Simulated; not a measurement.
# MgNd, PBE: a self-consistent calculation at fixed positions

Program: an electronic-structure code (development build), plane waves with its own PAW datasets. The cell is a known structure type with other elements put in, then strained and with its atoms displaced. It was generated, and needn't be a real material.

## Input

Lengths are in Å, energies in eV and positions fractional. Keys for the starting density, mixing and convergence are left out.

```yaml
crystal:
  lattice:
    - [3.908668, 0.014207, -0.071791]
    - [0.014207, 3.956879, 0.079186]
    - [-0.071791, 0.079186, 3.978085]
  atoms:
    - { symbol: Mg, position: [0.542346, 0.529359, 0.472792] }
    - { symbol: Nd, position: [0.071504, 0.97698, 0.006921] }
kpoints:
  mp_grid: { grid: [5, 5, 5], shift: [0.5, 0.0, 0.5] }
magnetization:
  spin_polarized: false
scf:
  occupations: { method: fermi_dirac }
  lower_state_search: "off"
hamiltonian:
  pseudopotentials: { kind: paw }
  xc: pbe
basis:
  ecutwfc: 420
```

## Result

- Free energy: -9253.0641 eV per cell, -4626.5320 eV per atom (its zero depends on the PAW datasets)
- Energy extrapolated to zero smearing: -9252.7263 eV per cell
- Valence electrons: 24
- k-points at the start of the run: 63
- Spin: not polarised

Electrons near each atom are the smooth valence density's integral over a sphere (radii in Å: Mg 1.40, Nd 1.40). The spheres may overlap, only waves up to 11 Å⁻¹ are summed, and the values aren't ionic charges.

| Atom | Electrons |
|---|---|
| Mg 1 | 8.91 |
| Nd 2 | 11.49 |

Long-wave Fourier components of the smooth valence density, as the integral over the cell of the density times exp(-iG·r), in electrons:

| h k l | d, Å | Re | Im |
|---|---|---|---|
| 0 0 1 | 3.974 | 0.83 | -1.76 |
| 0 1 0 | 3.954 | 0.74 | 2.74 |
| 1 0 0 | 3.907 | 0.06 | -1.65 |
| 0 1 1 | 2.861 | 13.0 | 0.53 |
| 1 0 -1 | 2.838 | 11.8 | -5.31 |
| 1 1 0 | 2.791 | 11.8 | -4.76 |
| 1 -1 0 | 2.768 | 11.6 | -3.83 |
| 0 1 -1 | 2.748 | 12.1 | -1.28 |
| 1 0 1 | 2.736 | 11.8 | -3.36 |
| 1 -1 -1 | 2.331 | -2.14 | -0.83 |
| 1 1 1 | 2.286 | -1.80 | 0.20 |
| 1 1 -1 | 2.281 | -0.78 | 2.45 |
| 1 -1 1 | 2.216 | -2.71 | -2.99 |
| 0 0 2 | 1.987 | 8.59 | 1.63 |

This state isn't known to be the ground state. Spin polarisation was switched off, and a magnetic state may lie much lower.
